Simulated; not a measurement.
# Pb3C6Se6, a composed functional: a self-consistent calculation at fixed positions

Program: an electronic-structure code (development build), plane waves with its own PAW datasets. The cell is a known structure type with other elements put in, then strained and with its atoms displaced. It was generated, and needn't be a real material.

## Input

Lengths are in Å, energies in eV and positions fractional. Keys for the starting density, mixing and convergence are left out.

```yaml
crystal:
  lattice:
    - [9.241629, -0.056832, -0.352159]
    - [-4.670027, 7.92949, 0.095435]
    - [-0.155469, -0.04111, 4.093712]
  atoms:
    - { symbol: Pb, position: [0.499577, 0.495244, 0.527773] }
    - { symbol: Pb, position: [0.011637, 0.491223, 0.504179] }
    - { symbol: Pb, position: [0.506514, 0.018117, 0.521518] }
    - { symbol: C, position: [0.896777, 0.820158, 0.99369] }
    - { symbol: C, position: [0.082312, 0.900177, 0.963236] }
    - { symbol: C, position: [0.162046, 0.074974, 0.999543] }
    - { symbol: C, position: [0.095748, 0.189438, 0.994891] }
    - { symbol: C, position: [0.898662, 0.072115, 0.985146] }
    - { symbol: C, position: [0.819394, 0.894174, 0.950437] }
    - { symbol: Se, position: [0.778456, 0.58091, 0.99622] }
    - { symbol: Se, position: [0.232141, 0.807661, 0.000537] }
    - { symbol: Se, position: [0.405684, 0.205312, 0.019593] }
    - { symbol: Se, position: [0.205359, 0.408572, 0.039153] }
    - { symbol: Se, position: [0.789193, 0.20551, 0.98763] }
    - { symbol: Se, position: [0.579762, 0.805781, 0.999974] }
kpoints:
  mp_grid: { grid: [3, 3, 5], shift: [0.5, 0.5, 0.0] }
magnetization:
  spin_polarized: false
scf:
  occupations: { method: methfessel_paxton, width: 0.0337 }
  lower_state_search: "off"
hamiltonian:
  pseudopotentials: { kind: paw }
  xc: { exchange: { rpbe: 0.64, b88: 0.36 }, correlation: pbe }
basis:
  ecutwfc: 420
```

## Result

- Free energy: -70164.9728 eV per cell, -4677.6649 eV per atom (its zero depends on the PAW datasets)
- Energy extrapolated to zero smearing: -70164.9728 eV per cell
- Valence electrons: 162
- k-points at the start of the run: 23
- Spin: not polarised

Electrons near each atom are the smooth valence density's integral over a sphere (radii in Å: Pb 1.40, C 1.06, Se 1.40). The spheres may overlap, only waves up to 11 Å⁻¹ are summed, and the values aren't ionic charges.

| Atom | Electrons |
|---|---|
| Pb 1 | 11.89 |
| Pb 2 | 11.86 |
| Pb 3 | 11.92 |
| C 4 | 4.80 |
| C 5 | 4.37 |
| C 6 | 4.45 |
| C 7 | 4.40 |
| C 8 | 4.23 |
| C 9 | 4.88 |
| Se 10 | 15.23 |
| Se 11 | 15.15 |
| Se 12 | 15.23 |
| Se 13 | 15.49 |
| Se 14 | 15.18 |
| Se 15 | 15.16 |

Long-wave Fourier components of the smooth valence density, as its integral over the cell times exp(-iG·r), in electrons:

| h k l | d, Å | Re | Im |
|---|---|---|---|
| 1 -1 0 | 8.011 | -6.69 | 1.73 |
| 1 0 0 | 7.917 | -10.4 | -0.89 |
| 0 1 0 | 7.899 | -4.11 | -2.96 |
| 2 -1 0 | 4.611 | -13.6 | 4.11 |
| 1 -2 0 | 4.600 | -18.7 | -0.98 |
| 1 1 0 | 4.547 | -18.4 | -1.70 |
| 0 0 1 | 4.084 | 64.9 | 1.86 |
| 2 -2 0 | 4.006 | 1.15 | -6.34 |
| 2 0 0 | 3.959 | -5.02 | -0.14 |
| 0 2 0 | 3.950 | 0.59 | 4.46 |
| 1 0 -1 | 3.747 | 15.0 | 0.75 |
| 1 -1 -1 | 3.723 | 11.0 | 1.22 |
| 0 1 -1 | 3.659 | 17.5 | -1.51 |
| 0 1 1 | 3.597 | 11.6 | 4.34 |

This state isn't known to be the ground state.
